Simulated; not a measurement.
# Ag4O4, a composed functional: a self-consistent calculation at fixed positions

Program: an electronic-structure code (development build), plane waves with its own PAW datasets. The cell is strained, with displaced atoms. It was generated, and needn't be a real material.

## Input

Lengths are in Å, energies in eV and positions fractional. Keys for the starting density, mixing and convergence are left out.

```yaml
crystal:
  lattice:
    - [5.748326, -0.170106, -0.073453]
    - [-0.101098, 3.489595, 0.058626]
    - [-1.688886, 0.13637, 5.410461]
  atoms:
    - { symbol: Ag, position: [0.026056, 0.987339, 0.042119] }
    - { symbol: Ag, position: [0.015055, 0.489879, 0.509717] }
    - { symbol: Ag, position: [0.53027, 0.028409, 0.517536] }
    - { symbol: Ag, position: [0.491695, 0.472692, 0.041675] }
    - { symbol: O, position: [0.283537, 0.364637, 0.216993] }
    - { symbol: O, position: [0.673234, 0.848762, 0.236722] }
    - { symbol: O, position: [0.703561, 0.6812, 0.752366] }
    - { symbol: O, position: [0.286083, 0.187201, 0.755282] }
kpoints:
  mp_grid: { grid: [4, 5, 4], shift: [0.0, 0.0, 0.0] }
magnetization:
  spin_polarized: false
scf:
  occupations: { method: tetrahedron }
  lower_state_search: "off"
hamiltonian:
  pseudopotentials: { kind: paw }
  xc:
    exchange: { pbe: { weight: 1.0, kappa: 1.296, mu: 0.1932 } }
    correlation: pbesol
basis:
  ecutwfc: 420
```

## Result

- Free energy: -32593.9203 eV per cell, -4074.2400 eV per atom (its zero depends on the PAW datasets)
- Valence electrons: 100
- k-points at the start of the run: 42
- Spin: not polarised

Electrons near each atom are the smooth valence density's integral over a sphere (radii in Å: Ag 1.40, O 0.95). The spheres may overlap, only waves up to 11 Å⁻¹ are summed, and the values aren't ionic charges.

| Atom | Electrons |
|---|---|
| Ag 1 | 18.08 |
| Ag 2 | 17.97 |
| Ag 3 | 18.35 |
| Ag 4 | 19.03 |
| O 5 | 5.73 |
| O 6 | 5.64 |
| O 7 | 5.58 |
| O 8 | 5.58 |

Long-wave Fourier components of the smooth valence density, as its integral over the cell times exp(-iG·r), in electrons:

| h k l | d, Å | Re | Im |
|---|---|---|---|
| 1 0 0 | 5.461 | -6.32 | -2.60 |
| 0 0 1 | 5.386 | 0.80 | -5.55 |
| 1 0 -1 | 4.612 | 0.45 | -5.53 |
| 0 1 0 | 3.484 | -0.51 | -4.31 |
| 1 0 1 | 3.352 | -2.04 | -4.70 |
| 1 -1 0 | 3.000 | 13.3 | 0.53 |
| 0 1 1 | 2.969 | 0.72 | 2.05 |
| 0 1 -1 | 2.883 | -0.07 | 0.85 |
| 1 1 0 | 2.878 | -13.7 | 6.88 |
| 1 -1 -1 | 2.873 | 40.5 | 0.50 |
| 2 0 -1 | 2.810 | -0.14 | 9.48 |
| 1 0 -2 | 2.780 | 6.98 | -2.62 |
| 2 0 0 | 2.731 | 31.7 | -11.2 |
| 1 1 -1 | 2.695 | 36.1 | 6.17 |

This state isn't known to be the ground state.
